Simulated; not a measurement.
# AsBaFe2O5, HSE06: a self-consistent calculation at fixed positions

Program: an electronic-structure code (development build), plane waves with its own PAW datasets. The cell is a known structure type with other elements put in, then strained and with its atoms displaced. It was generated, and needn't be a real material.

## Input

Lengths are in Å, energies in eV and positions fractional. Keys for the starting density, mixing and convergence are left out.

```yaml
crystal:
  lattice:
    - [3.767662, -0.050235, -0.003768]
    - [-0.049981, 3.701419, 0.01672]
    - [-0.007246, 0.032321, 7.081246]
  atoms:
    - { symbol: As, position: [0.016658, 0.971242, 0.503706] }
    - { symbol: Ba, position: [0.017375, 0.028796, 0.017586] }
    - { symbol: Fe, position: [0.494544, 0.506997, 0.264697] }
    - { symbol: Fe, position: [0.461785, 0.474575, 0.765276] }
    - { symbol: O, position: [0.483758, 0.501796, 0.98808] }
    - { symbol: O, position: [0.532364, 0.982708, 0.312231] }
    - { symbol: O, position: [0.526368, 0.028571, 0.708494] }
    - { symbol: O, position: [0.035187, 0.528622, 0.270522] }
    - { symbol: O, position: [0.999634, 0.554307, 0.691825] }
kpoints:
  mp_grid: { grid: [3, 3, 2], shift: [0, 0, 0] }
magnetization:
  spin_polarized: false
scf:
  occupations: { method: fermi_dirac, width: 0.048 }
hamiltonian:
  pseudopotentials: { kind: paw }
  xc: hse06
basis:
  ecutwfc: 420
```

## Result

The hybrid ran on the mesh above. Its free energy and density were then corrected to a 5×5×3 mesh, by adding the change that a PBE run showed between the two meshes.

- Free energy: -22599.8324 eV per cell, -2511.0925 eV per atom (its zero depends on the PAW datasets)
- Valence electrons: 87
- k-points at the start of the run: 10
- Spin: not polarised

Electrons near each atom are the smooth valence density's integral over a sphere (radii in Å: As 1.40, Ba 1.40, Fe 1.40, O 0.95). The spheres may overlap, only waves up to 11 Å⁻¹ are summed, and the values aren't ionic charges.

| Atom | Electrons |
|---|---|
| As 1 | 13.65 |
| Ba 2 | 7.57 |
| Fe 3 | 17.08 |
| Fe 4 | 17.88 |
| O 5 | 5.99 |
| O 6 | 5.76 |
| O 7 | 5.75 |
| O 8 | 5.81 |
| O 9 | 5.74 |

Long-wave Fourier components of the smooth valence density, as its integral over the cell times exp(-iG·r), in electrons:

| h k l | d, Å | Re | Im |
|---|---|---|---|
| 0 0 1 | 7.081 | -6.23 | -0.30 |
| 1 0 0 | 3.767 | -13.8 | -4.93 |
| 0 1 0 | 3.700 | -14.0 | 1.87 |
| 0 0 2 | 3.541 | -20.4 | 2.87 |
| 1 0 -1 | 3.328 | -12.0 | 0.08 |
| 1 0 1 | 3.323 | -8.96 | -1.14 |
| 0 1 1 | 3.292 | -9.00 | -3.08 |
| 0 1 -1 | 3.267 | -14.9 | -3.56 |
| 1 -1 0 | 2.676 | 20.6 | -0.20 |
| 1 1 0 | 2.605 | 19.9 | 8.96 |
| 1 0 -2 | 2.582 | 26.3 | 8.74 |
| 1 0 2 | 2.577 | 27.3 | -6.96 |
| 0 1 2 | 2.570 | 28.0 | -2.10 |
| 0 1 -2 | 2.547 | 27.2 | 3.90 |

This state isn't known to be the ground state.
